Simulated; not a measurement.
# V10Rh2Sb4, r2SCAN: a self-consistent calculation at fixed positions

Program: an electronic-structure code (development build), plane waves with its own PAW datasets. The cell is a known structure type with other elements put in, then strained and with its atoms displaced. It was generated, and needn't be a real material.

## Input

Lengths are in Å, energies in eV and positions fractional. Keys for the starting density, mixing and convergence are left out.

```yaml
crystal:
  lattice:
    - [-0.002472, 0.001059, 5.111512]
    - [5.063383, -5.057288, 2.552272]
    - [5.052703, 5.044135, -2.55715]
  atoms:
    - { symbol: V, position: [0.21363, 0.857268, 0.279735] }
    - { symbol: V, position: [0.067481, 0.7219, 0.855219] }
    - { symbol: V, position: [0.789212, 0.140421, 0.726863] }
    - { symbol: V, position: [0.935073, 0.277607, 0.137434] }
    - { symbol: V, position: [0.292904, 0.283144, 0.861463] }
    - { symbol: V, position: [0.44169, 0.856062, 0.723148] }
    - { symbol: V, position: [0.707272, 0.714696, 0.13889] }
    - { symbol: V, position: [0.565697, 0.135691, 0.282166] }
    - { symbol: V, position: [0.750114, 0.49924, 0.496911] }
    - { symbol: V, position: [0.249888, 0.501039, 0.500268] }
    - { symbol: Rh, position: [0.242934, 0.00416, 0.990176] }
    - { symbol: Rh, position: [0.746547, 0.004772, 0.999983] }
    - { symbol: Sb, position: [0.672321, 0.498736, 0.828086] }
    - { symbol: Sb, position: [0.158964, 0.182325, 0.502348] }
    - { symbol: Sb, position: [0.331714, 0.505237, 0.175893] }
    - { symbol: Sb, position: [0.843818, 0.824941, 0.502376] }
kpoints:
  mp_grid: { grid: [4, 3, 3], shift: [0.5, 0.5, 0.0] }
magnetization:
  spin_polarized: false
scf:
  occupations: { method: fermi_dirac }
  lower_state_search: "off"
hamiltonian:
  pseudopotentials: { kind: paw }
  xc: r2scan
basis:
  ecutwfc: 500
```

## Result

- Free energy: -67999.1325 eV per cell, -4249.9458 eV per atom (its zero depends on the PAW datasets)
- Energy extrapolated to zero smearing: -67998.8748 eV per cell
- Valence electrons: 224
- k-points at the start of the run: 18
- Spin: not polarised

Electrons near each atom are the smooth valence density's integral over a sphere (radii in Å: V 1.40, Rh 1.40, Sb 1.40). The spheres may overlap, only waves up to 11 Å⁻¹ are summed, and the values aren't ionic charges.

| Atom | Electrons |
|---|---|
| V 1 | 12.10 |
| V 2 | 12.15 |
| V 3 | 12.20 |
| V 4 | 12.16 |
| V 5 | 12.17 |
| V 6 | 12.15 |
| V 7 | 12.10 |
| V 8 | 12.10 |
| V 9 | 12.34 |
| V 10 | 12.34 |
| Rh 11 | 16.76 |
| Rh 12 | 16.75 |
| Sb 13 | 13.45 |
| Sb 14 | 13.44 |
| Sb 15 | 13.44 |
| Sb 16 | 13.44 |

Long-wave Fourier components of the smooth valence density, as its integral over the cell times exp(-iG·r), in electrons:

| h k l | d, Å | Re | Im |
|---|---|---|---|
| 0 1 0 | 7.158 | 13.1 | -0.32 |
| 0 0 1 | 7.139 | 14.9 | 1.48 |
| 0 1 1 | 5.058 | 19.1 | 0.15 |
| 0 1 -1 | 5.051 | 18.4 | -2.21 |
| 1 0 -1 | 4.564 | 0.98 | -0.01 |
| 1 0 0 | 4.562 | 1.06 | 0.30 |
| 1 1 0 | 4.560 | -0.83 | -0.11 |
| 1 1 -1 | 4.560 | 0.77 | -0.88 |
| 0 2 0 | 3.579 | 8.76 | -1.85 |
| 0 0 2 | 3.570 | 9.52 | 2.69 |
| 1 -1 -1 | 3.391 | -10.6 | -0.50 |
| 1 -1 0 | 3.389 | 9.52 | 1.22 |
| 1 2 0 | 3.387 | -9.52 | 2.06 |
| 1 0 -2 | 3.386 | 10.8 | 0.91 |

This state isn't known to be the ground state.
